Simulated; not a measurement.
# Zn2W2O8, PBE with spin-orbit coupling: a self-consistent calculation at fixed positions

Program: an electronic-structure code (development build), plane waves with its own PAW datasets. The cell is strained, with displaced atoms. It was generated, and needn't be a real material.

## Input

Lengths are in Å, energies in eV and positions fractional. Keys for the starting density, mixing and convergence are left out.

```yaml
crystal:
  lattice:
    - [4.69997523, -0.02358982, -0.01208558]
    - [-0.0287535, 5.69687032, -0.00307514]
    - [-0.067157, -0.0023751, 4.88664656]
  atoms:
    - { symbol: Zn, position: [0.50918531, 0.69162036, 0.23841069] }
    - { symbol: Zn, position: [0.51370009, 0.3030837, 0.75229536] }
    - { symbol: W, position: [0.99970684, 0.18625064, 0.253623] }
    - { symbol: W, position: [0.98306218, 0.81245298, 0.75620906] }
    - { symbol: O, position: [0.24719699, 0.36159724, 0.39436522] }
    - { symbol: O, position: [0.74706201, 0.34357164, 0.10923231] }
    - { symbol: O, position: [0.76157723, 0.64461653, 0.62065756] }
    - { symbol: O, position: [0.24367315, 0.64112562, 0.89265252] }
    - { symbol: O, position: [0.20073111, 0.88405761, 0.48874673] }
    - { symbol: O, position: [0.809784, 0.89878548, 0.01490839] }
    - { symbol: O, position: [0.80744967, 0.10726265, 0.52726533] }
    - { symbol: O, position: [0.20467456, 0.11067873, 0.97392261] }
kpoints:
  mp_grid: { grid: [4, 3, 4], shift: [0.0, 0.5, 0.5] }
magnetization:
  noncollinear: true
  spin_orbit: true
scf:
  occupations: { method: gaussian, width: 0.0328 }
hamiltonian:
  pseudopotentials: { kind: paw_fr }
  xc: pbe
basis:
  ecutwfc: 420
```

## Result

- Free energy: -31991.3629 eV per cell, -2665.9469 eV per atom (its zero depends on the PAW datasets)
- Energy extrapolated to zero smearing: -31991.3629 eV per cell
- Valence electrons: 100
- k-points at the start of the run: 24
- Spin: spinor wavefunctions, with every site's spin moment under 0.01 μB

Electrons near each atom are the smooth valence density's integral over a sphere (radii in Å: Zn 1.40, W 1.40, O 0.95). The spheres may overlap, only waves up to 11 Å⁻¹ are summed, and the values aren't ionic charges.

| Atom | Electrons |
|---|---|
| Zn 1 | 11.03 |
| Zn 2 | 11.17 |
| W 3 | 15.55 |
| W 4 | 16.39 |
| O 5 | 5.93 |
| O 6 | 5.99 |
| O 7 | 6.16 |
| O 8 | 5.90 |
| O 9 | 5.94 |
| O 10 | 6.16 |
| O 11 | 6.01 |
| O 12 | 5.93 |

Long-wave Fourier components of the smooth valence density, as its integral over the cell times exp(-iG·r), in electrons:

| h k l | d, Å | Re | Im |
|---|---|---|---|
| 0 1 0 | 5.697 | 5.12 | -0.29 |
| 0 0 1 | 4.886 | 1.28 | 1.32 |
| 1 0 0 | 4.699 | 8.05 | 2.08 |
| 0 1 -1 | 3.711 | 7.57 | -0.05 |
| 0 1 1 | 3.707 | -7.32 | 1.00 |
| 1 -1 0 | 3.643 | 17.5 | -0.05 |
| 1 1 0 | 3.607 | 17.4 | 1.24 |
| 1 0 -1 | 3.415 | 0.29 | -0.20 |
| 1 0 1 | 3.360 | -2.14 | 0.95 |
| 1 -1 -1 | 2.938 | -28.0 | 0.11 |
| 1 1 -1 | 2.921 | 28.5 | 0.66 |
| 1 -1 1 | 2.904 | 28.4 | -0.42 |
| 1 1 1 | 2.884 | -27.0 | -0.17 |
| 0 2 0 | 2.848 | -23.0 | -0.71 |

This state isn't known to be the ground state.
